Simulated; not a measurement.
# Rb2Nb2Cr2O8, PBE: a self-consistent calculation at fixed positions

Program: an electronic-structure code (development build), plane waves with its own PAW datasets. The cell is a known structure type with other elements put in, then strained and with its atoms displaced. It was generated, and needn't be a real material.

## Input

Lengths are in Å, energies in eV and positions fractional. Keys for the starting density, mixing and convergence are left out.

```yaml
crystal:
  lattice:
    - [5.483564, -0.005639, 0.045664]
    - [-2.746665, 4.824851, -0.00418]
    - [0.076458, 0.036062, 9.117511]
  atoms:
    - { symbol: Rb, position: [0.003829, 0.005766, 0.999232] }
    - { symbol: Rb, position: [0.00434, 0.001533, 0.496548] }
    - { symbol: Nb, position: [0.327989, 0.660696, 0.180614] }
    - { symbol: Nb, position: [0.655651, 0.328882, 0.679291] }
    - { symbol: Cr, position: [0.332712, 0.667318, 0.794038] }
    - { symbol: Cr, position: [0.66928, 0.335438, 0.292222] }
    - { symbol: O, position: [0.335511, 0.664665, 0.966481] }
    - { symbol: O, position: [0.666274, 0.333812, 0.46914] }
    - { symbol: O, position: [0.415996, 0.370572, 0.233919] }
    - { symbol: O, position: [0.032305, 0.409006, 0.733258] }
    - { symbol: O, position: [0.637781, 0.043082, 0.235137] }
    - { symbol: O, position: [0.595834, 0.634279, 0.739168] }
    - { symbol: O, position: [0.962179, 0.597837, 0.236127] }
    - { symbol: O, position: [0.372006, 0.961362, 0.734732] }
kpoints:
  mp_grid: { grid: [4, 4, 2], shift: [0.0, 0.5, 0.0] }
magnetization:
  spin_polarized: false
scf:
  occupations: { method: fermi_dirac }
  lower_state_search: "off"
hamiltonian:
  pseudopotentials: { kind: paw }
  xc: pbe
basis:
  ecutwfc: 420
```

## Result

- Free energy: -26936.4262 eV per cell, -1924.0304 eV per atom (its zero depends on the PAW datasets)
- Energy extrapolated to zero smearing: -26936.2858 eV per cell
- Valence electrons: 120
- k-points at the start of the run: 16
- Spin: not polarised

Electrons near each atom are the smooth valence density's integral over a sphere (radii in Å: Rb 1.40, Nb 1.40, Cr 1.40, O 0.95). The spheres may overlap, only waves up to 11 Å⁻¹ are summed, and the values aren't ionic charges.

| Atom | Electrons |
|---|---|
| Rb 1 | 7.47 |
| Rb 2 | 7.47 |
| Nb 3 | 12.00 |
| Nb 4 | 12.13 |
| Cr 5 | 17.54 |
| Cr 6 | 17.62 |
| O 7 | 5.93 |
| O 8 | 5.91 |
| O 9 | 5.90 |
| O 10 | 5.83 |
| O 11 | 5.83 |
| O 12 | 5.88 |
| O 13 | 5.90 |
| O 14 | 5.89 |

Long-wave Fourier components of the smooth valence density, as its integral over the cell times exp(-iG·r), in electrons:

| h k l | d, Å | Re | Im |
|---|---|---|---|
| 0 0 1 | 9.116 | 0.11 | -0.12 |
| 0 1 0 | 4.822 | -20.1 | -0.38 |
| 1 -1 0 | 4.771 | -19.7 | -0.51 |
| 1 0 0 | 4.762 | -20.0 | 0.00 |
| 0 0 2 | 4.558 | -41.1 | -4.12 |
| 0 1 1 | 4.276 | -11.0 | 20.8 |
| 1 0 1 | 4.253 | 10.9 | -21.1 |
| 0 1 -1 | 4.249 | 10.4 | 19.7 |
| 1 -1 1 | 4.246 | -10.4 | 20.5 |
| 1 -1 -1 | 4.209 | 10.8 | 20.8 |
| 1 0 -1 | 4.189 | -10.9 | -19.1 |
| 0 1 2 | 3.325 | 22.4 | -0.47 |
| 1 0 2 | 3.324 | 23.1 | -0.58 |
| 1 -1 2 | 3.313 | 22.9 | 0.45 |

This state isn't known to be the ground state.
